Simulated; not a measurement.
# ScRh3Si, PBE: a self-consistent calculation at fixed positions

Program: an electronic-structure code (development build), plane waves with its own PAW datasets. The cell is a known structure type with other elements put in, then strained and with its atoms displaced. It was generated, and needn't be a real material.

## Input

Lengths are in Å, energies in eV and positions fractional. Keys for the starting density, mixing and convergence are left out.

```yaml
crystal:
  lattice:
    - [4.121282, 0.00825, -0.045166]
    - [0.00825, 4.17993, -0.020746]
    - [-0.045166, -0.020746, 4.241509]
  atoms:
    - { symbol: Sc, position: [0.999755, 0.011792, 0.998359] }
    - { symbol: Rh, position: [0.020794, 0.480335, 0.496505] }
    - { symbol: Rh, position: [0.516406, 0.979783, 0.466557] }
    - { symbol: Rh, position: [0.491178, 0.496194, 0.99387] }
    - { symbol: Si, position: [0.51051, 0.489723, 0.51035] }
kpoints:
  mp_grid: { grid: [5, 4, 4], shift: [0.5, 0.0, 0.5] }
magnetization:
  spin_polarized: false
scf:
  occupations: { method: fermi_dirac, width: 0.0149 }
  lower_state_search: "off"
hamiltonian:
  pseudopotentials: { kind: paw }
  xc: pbe
basis:
  ecutwfc: 420
```

## Result

- Free energy: -21981.4486 eV per cell, -4396.2897 eV per atom (its zero depends on the PAW datasets)
- Energy extrapolated to zero smearing: -21981.4486 eV per cell
- Valence electrons: 66
- k-points at the start of the run: 40
- Spin: not polarised

Electrons near each atom are the smooth valence density's integral over a sphere (radii in Å: Sc 1.40, Rh 1.40, Si 1.40). The spheres may overlap, only waves up to 11 Å⁻¹ are summed, and the values aren't ionic charges.

| Atom | Electrons |
|---|---|
| Sc 1 | 9.47 |
| Rh 2 | 16.83 |
| Rh 3 | 16.76 |
| Rh 4 | 16.73 |
| Si 5 | 6.51 |

Long-wave Fourier components of the smooth valence density, as its integral over the cell times exp(-iG·r), in electrons:

| h k l | d, Å | Re | Im |
|---|---|---|---|
| 0 0 1 | 4.241 | -7.24 | -2.34 |
| 0 1 0 | 4.180 | -7.47 | -1.00 |
| 1 0 0 | 4.120 | -7.41 | -0.96 |
| 0 1 -1 | 2.991 | -3.44 | 1.76 |
| 1 0 -1 | 2.988 | -3.78 | -1.86 |
| 0 1 1 | 2.962 | -2.88 | -3.10 |
| 1 1 0 | 2.940 | -3.42 | 0.20 |
| 1 -1 0 | 2.929 | -2.77 | 5.75 |
| 1 0 1 | 2.924 | -3.34 | 1.20 |
| 1 1 -1 | 2.442 | 30.6 | -1.99 |
| 1 -1 -1 | 2.420 | 29.3 | -5.78 |
| 1 -1 1 | 2.400 | 29.9 | -1.04 |
| 1 1 1 | 2.391 | 29.8 | 2.83 |
| 0 0 2 | 2.120 | 25.7 | 3.90 |

This state isn't known to be the ground state.
